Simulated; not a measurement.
# Na2Eu2As2S8, a composed functional: a self-consistent calculation at fixed positions

Program: an electronic-structure code (development build), plane waves with its own PAW datasets. The cell is disordered. It was generated, and needn't be a real material.

## Input

Lengths are in Å, energies in eV and positions fractional. Keys for the starting density, mixing and convergence are left out.

```yaml
crystal:
  lattice:
    - [8.539864, -0.523772, 0.605493]
    - [0.721349, 5.445917, 0.250942]
    - [0.30384, -1.888243, 7.242567]
  atoms:
    - { symbol: Na, position: [0.53799, 0.401304, 0.782031] }
    - { symbol: Na, position: [0.534151, 0.613714, 0.380746] }
    - { symbol: Eu, position: [0.013901, 0.180043, 0.827471] }
    - { symbol: Eu, position: [0.893517, 0.786068, 0.168792] }
    - { symbol: As, position: [0.274173, 0.654927, 0.084612] }
    - { symbol: As, position: [0.846283, 0.35352, 0.431302] }
    - { symbol: S, position: [0.758479, 0.98111, 0.582065] }
    - { symbol: S, position: [0.690406, 0.235743, 0.076474] }
    - { symbol: S, position: [0.35652, 0.982698, 0.672291] }
    - { symbol: S, position: [0.222469, 0.59858, 0.725555] }
    - { symbol: S, position: [0.520119, 0.936132, 0.921686] }
    - { symbol: S, position: [0.136473, 0.205684, 0.26176] }
    - { symbol: S, position: [0.40903, 0.125589, 0.369252] }
    - { symbol: S, position: [0.827824, 0.655252, 0.757451] }
kpoints:
  mp_grid: { grid: [2, 4, 3], shift: [0.5, 0.5, 0.5] }
magnetization:
  spin_polarized: false
scf:
  occupations: { method: fermi_dirac }
  lower_state_search: "off"
hamiltonian:
  pseudopotentials: { kind: paw }
  xc: { exchange: { b88: 0.52, slater: 0.48 }, correlation: lda }
basis:
  ecutwfc: 420
```

## Result

- Free energy: -37262.4741 eV per cell, -2661.6053 eV per atom (its zero depends on the PAW datasets)
- Energy extrapolated to zero smearing: -37261.5066 eV per cell
- Valence electrons: 130
- k-points at the start of the run: 12
- Spin: not polarised

Electrons near each atom are the smooth valence density's integral over a sphere (radii in Å: Na 1.40, Eu 1.40, As 1.40, S 1.32). The spheres may overlap, only waves up to 11 Å⁻¹ are summed, and the values aren't ionic charges.

| Atom | Electrons |
|---|---|
| Na 1 | 8.29 |
| Na 2 | 8.25 |
| Eu 3 | 14.63 |
| Eu 4 | 14.66 |
| As 5 | 13.60 |
| As 6 | 13.75 |
| S 7 | 5.16 |
| S 8 | 5.16 |
| S 9 | 5.11 |
| S 10 | 5.07 |
| S 11 | 5.06 |
| S 12 | 5.03 |
| S 13 | 5.04 |
| S 14 | 5.18 |

Long-wave Fourier components of the smooth valence density, as its integral over the cell times exp(-iG·r), in electrons:

| h k l | d, Å | Re | Im |
|---|---|---|---|
| 1 0 0 | 8.468 | 8.83 | 9.02 |
| 0 0 1 | 7.265 | 7.00 | -1.52 |
| 1 0 1 | 5.947 | 9.02 | -16.0 |
| 0 1 0 | 5.360 | -6.62 | -1.16 |
| 1 0 -1 | 5.163 | 1.85 | -10.4 |
| 0 1 -1 | 4.829 | -10.2 | 8.16 |
| 1 1 0 | 4.751 | 14.0 | -7.83 |
| 1 -1 0 | 4.336 | -1.30 | 7.52 |
| 2 0 0 | 4.234 | 3.78 | 20.3 |
| 1 -1 1 | 4.201 | -3.26 | 6.52 |
| 1 1 -1 | 4.189 | -0.35 | 15.2 |
| 0 1 1 | 3.934 | 18.0 | 16.8 |
| 2 0 1 | 3.907 | 13.1 | 3.64 |
| 1 1 1 | 3.793 | 13.3 | 19.0 |

This state isn't known to be the ground state.
